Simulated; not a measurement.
# EuLiRb2F6, PBE +U: a self-consistent calculation at fixed positions

Program: an electronic-structure code (development build), plane waves with its own PAW datasets. The cell is a known structure type with other elements put in, at an estimated volume. It was generated, and needn't be a real material.

## Input

Lengths are in Å, energies in eV and positions fractional. Keys for the starting density, mixing and convergence are left out.

```yaml
crystal:
  lattice:
    - [0.0, 4.25763415, 4.25763415]
    - [4.25763415, 0.0, 4.25763415]
    - [4.25763415, 4.25763415, 0.0]
  atoms:
    - { symbol: Eu, position: [0.0, 0.0, 0.0], spin: 7.0 }
    - { symbol: Li, position: [0.5, 0.5, 0.5] }
    - { symbol: Rb, position: [0.25, 0.25, 0.25] }
    - { symbol: Rb, position: [0.75, 0.75, 0.75] }
    - { symbol: F, position: [0.740744029, 0.259255971, 0.259255971] }
    - { symbol: F, position: [0.259255971, 0.740744029, 0.740744029] }
    - { symbol: F, position: [0.259255971, 0.740744029, 0.259255971] }
    - { symbol: F, position: [0.740744029, 0.259255971, 0.740744029] }
    - { symbol: F, position: [0.259255971, 0.259255971, 0.740744029] }
    - { symbol: F, position: [0.740744029, 0.740744029, 0.259255971] }
kpoints:
  mp_grid: { grid: [4, 4, 4], shift: [0.0, 0.0, 0.0] }
magnetization:
  spin_polarized: true
scf:
  occupations: { method: gaussian, width: 0.0854 }
hamiltonian:
  pseudopotentials: { kind: paw }
  xc: pbe
  hubbard:
    sites: [{ species: Eu, l: f, u_eff: 2.69 }]
    projectors: all-electron-ortho-atomic
basis:
  ecutwfc: 420
```

## Result

- Free energy: -20370.1110 eV per cell, -2037.0111 eV per atom (its zero depends on the PAW datasets)
- Energy extrapolated to zero smearing: -20370.1110 eV per cell
- Valence electrons: 80
- k-points at the start of the run: 36 (the crystal's symmetry wasn't imposed)
- Spin: collinear
- Total spin moment of the cell: about 6.0 μB

Electrons near each atom are the smooth valence density's integral over a sphere (radii in Å: Eu 1.40, Li 1.40, Rb 1.40, F 0.96). The spheres may overlap, only waves up to 11 Å⁻¹ are summed, and the values aren't ionic charges. The spin moments are the program's own, from other spheres that don't overlap.

| Atom | Electrons | Spin moment, μB |
|---|---|---|
| Eu 1 | 14.88 | 5.82 |
| Li 2 | 3.30 | 0.00 |
| Rb 3 | 7.47 | 0.00 |
| Rb 4 | 7.47 | 0.00 |
| F 5 | 6.72 | -0.01 |
| F 6 | 6.72 | -0.01 |
| F 7 | 6.72 | -0.01 |
| F 8 | 6.72 | -0.01 |
| F 9 | 6.72 | -0.01 |
| F 10 | 6.72 | -0.01 |

Eigenvalues of the Hubbard occupation matrices (spin up; spin down):

- Eu 1 4f: 0.08 0.99 0.99 0.99 0.99 0.99 1.00; 0.00 0.01 0.01 0.01 0.02 0.02 0.03

Long-wave Fourier components of the smooth valence density, as its integral over the cell times exp(-iG·r), in electrons:

| h k l | d, Å | Re | Im |
|---|---|---|---|
| 0 0 1 | 4.916 | 8.45 | 0.00 |
| 0 1 0 | 4.916 | 8.45 | 0.00 |
| 1 0 0 | 4.916 | 8.45 | 0.00 |
| 1 1 1 | 4.916 | 8.45 | 0.00 |
| 0 1 1 | 4.258 | 15.4 | 0.00 |
| 1 0 1 | 4.258 | 15.4 | 0.00 |
| 1 1 0 | 4.258 | 15.4 | 0.00 |
| 1 2 1 | 3.011 | 8.89 | 0.00 |
| 2 1 1 | 3.011 | 8.89 | 0.00 |
| 0 1 -1 | 3.011 | 8.89 | 0.00 |
| 1 0 -1 | 3.011 | 8.89 | 0.00 |
| 1 1 2 | 3.011 | 8.89 | 0.00 |
| 1 -1 0 | 3.011 | 8.89 | 0.00 |
| 0 1 2 | 2.567 | 7.10 | 0.00 |

This state isn't known to be the ground state.
